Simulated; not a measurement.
# Au2Rb2Se2, PBEsol: a self-consistent calculation at fixed positions

Program: an electronic-structure code (development build), plane waves with its own PAW datasets. The cell is strained, with displaced atoms. It was generated, and needn't be a real material.

## Input

Lengths are in Å, energies in eV and positions fractional. Keys for the starting density, mixing and convergence are left out.

```yaml
crystal:
  lattice:
    - [3.569111, 4.173874, 0.018274]
    - [3.318118, -3.969574, -0.032413]
    - [0.01406, -0.041027, -6.747126]
  atoms:
    - { symbol: Au, position: [0.998762, 0.980331, 0.94987] }
    - { symbol: Au, position: [0.012247, 0.003433, 0.515309] }
    - { symbol: Rb, position: [0.384779, 0.646601, 0.762806] }
    - { symbol: Rb, position: [0.60262, 0.349091, 0.255009] }
    - { symbol: Se, position: [0.799279, 0.196137, 0.731665] }
    - { symbol: Se, position: [0.189791, 0.798565, 0.25496] }
kpoints:
  mp_grid: { grid: [4, 4, 3], shift: [0.0, 0.5, 0.5] }
magnetization:
  spin_polarized: false
scf:
  occupations: { method: fermi_dirac }
  lower_state_search: "off"
hamiltonian:
  pseudopotentials: { kind: paw }
  xc: pbesol
basis:
  ecutwfc: 420
```

## Result

- Free energy: -43299.8013 eV per cell, -7216.6335 eV per atom (its zero depends on the PAW datasets)
- Energy extrapolated to zero smearing: -43299.8013 eV per cell
- Valence electrons: 88
- k-points at the start of the run: 24
- Spin: not polarised

Electrons near each atom are the smooth valence density's integral over a sphere (radii in Å: Au 1.40, Rb 1.40, Se 1.40). The spheres may overlap, only waves up to 11 Å⁻¹ are summed, and the values aren't ionic charges.

| Atom | Electrons |
|---|---|
| Au 1 | 18.03 |
| Au 2 | 18.11 |
| Rb 3 | 7.47 |
| Rb 4 | 7.45 |
| Se 5 | 15.58 |
| Se 6 | 15.16 |

Long-wave Fourier components of the smooth valence density, as the integral over the cell of the density times exp(-iG·r), in electrons:

| h k l | d, Å | Re | Im |
|---|---|---|---|
| 0 0 1 | 6.747 | -2.56 | 6.80 |
| 1 0 0 | 5.415 | 31.5 | -1.24 |
| 0 1 0 | 5.101 | 32.7 | 1.69 |
| 1 0 -1 | 4.233 | 15.6 | -5.64 |
| 1 0 1 | 4.214 | -18.4 | 5.17 |
| 0 1 1 | 4.091 | 13.1 | 9.65 |
| 1 -1 0 | 4.066 | 7.90 | -2.84 |
| 0 1 -1 | 4.047 | -16.1 | -2.56 |
| 1 -1 -1 | 3.502 | 24.6 | -5.63 |
| 1 -1 1 | 3.463 | -23.0 | 4.08 |
| 1 1 0 | 3.439 | 58.5 | 2.10 |
| 0 0 2 | 3.373 | -9.70 | 4.25 |
| 1 1 1 | 3.070 | 0.25 | 7.33 |
| 1 1 -1 | 3.058 | -4.14 | -2.40 |

This state isn't known to be the ground state.
